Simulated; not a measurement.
# Fe2O4, revPBE with spin-orbit coupling: a self-consistent calculation at fixed positions

Program: an electronic-structure code (development build), plane waves with its own PAW datasets. The cell is a known structure type with other elements put in, at an estimated volume. It was generated, and needn't be a real material.

## Input

Lengths are in Å, energies in eV and positions fractional. Keys for the starting density, mixing and convergence are left out.

```yaml
crystal:
  lattice:
    - [4.338712, 0.0, 0.0]
    - [0.0, 4.338712, 0.0]
    - [0.0, 0.0, 2.995745]
  atoms:
    - { symbol: Fe, position: [0.0, 0.0, 0.0], spin: 4, spin_axis: [0.0, 0.0, 1.0] }
    - { symbol: Fe, position: [0.5, 0.5, 0.5], spin: -4, spin_axis: [0.0, 0.0, 1.0] }
    - { symbol: O, position: [0.3053, 0.3053, 0.0] }
    - { symbol: O, position: [0.1947, 0.8053, 0.5] }
    - { symbol: O, position: [0.6947, 0.6947, 0.0] }
    - { symbol: O, position: [0.8053, 0.1947, 0.5] }
kpoints:
  mp_grid: { grid: [4, 4, 6], shift: [0.5, 0.5, 0.0] }
magnetization:
  noncollinear: true
  spin_orbit: true
scf:
  occupations: { method: methfessel_paxton, width: 0.1784 }
hamiltonian:
  pseudopotentials: { kind: paw_fr }
  xc: revpbe
basis:
  ecutwfc: 420
```

## Result

- Free energy: -11240.1573 eV per cell, -1873.3596 eV per atom (its zero depends on the PAW datasets)
- Energy extrapolated to zero smearing: -11240.1589 eV per cell
- Valence electrons: 56
- k-points at the start of the run: 12
- Spin: spinor wavefunctions
- Total spin moment of the cell: about (0.0, 0.0, 0.0) μB

Electrons near each atom are the smooth valence density's integral over a sphere (radii in Å: Fe 1.40, O 0.95). The spheres may overlap, only waves up to 11 Å⁻¹ are summed, and the values aren't ionic charges. The spin moments are the program's own, under a smooth weight round each atom that overlaps its neighbours', so an atom can show some of a neighbour's spin and they needn't add up to the total.

| Atom | Electrons | Spin moment (x, y, z), μB |
|---|---|---|
| Fe 1 | 16.87 | 0.00, 0.00, 1.59 |
| Fe 2 | 16.87 | 0.00, 0.00, -1.59 |
| O 3 | 5.66 | 0.00, 0.00, -0.06 |
| O 4 | 5.66 | 0.00, 0.00, 0.06 |
| O 5 | 5.66 | 0.00, 0.00, -0.06 |
| O 6 | 5.66 | 0.00, 0.00, 0.06 |

Long-wave Fourier components of the smooth valence density, as its integral over the cell times exp(-iG·r), in electrons:

| h k l | d, Å | Re | Im |
|---|---|---|---|
| 1 1 0 | 3.068 | 24.7 | 0.00 |
| 1 -1 0 | 3.068 | 24.7 | 0.00 |
| 0 1 1 | 2.465 | 14.7 | 0.00 |
| 0 1 -1 | 2.465 | 14.7 | 0.00 |
| 1 0 1 | 2.465 | 14.7 | 0.00 |
| 1 0 -1 | 2.465 | 14.7 | 0.00 |
| 0 2 0 | 2.169 | 7.86 | 0.00 |
| 2 0 0 | 2.169 | 7.86 | 0.00 |
| 1 1 1 | 2.143 | -11.5 | 0.00 |
| 1 1 -1 | 2.143 | -11.5 | 0.00 |
| 1 -1 1 | 2.143 | 11.5 | 0.00 |
| 1 -1 -1 | 2.143 | 11.5 | 0.00 |
| 1 2 0 | 1.940 | 6.99 | 0.00 |
| 1 -2 0 | 1.940 | -6.99 | 0.00 |

This state isn't known to be the ground state.
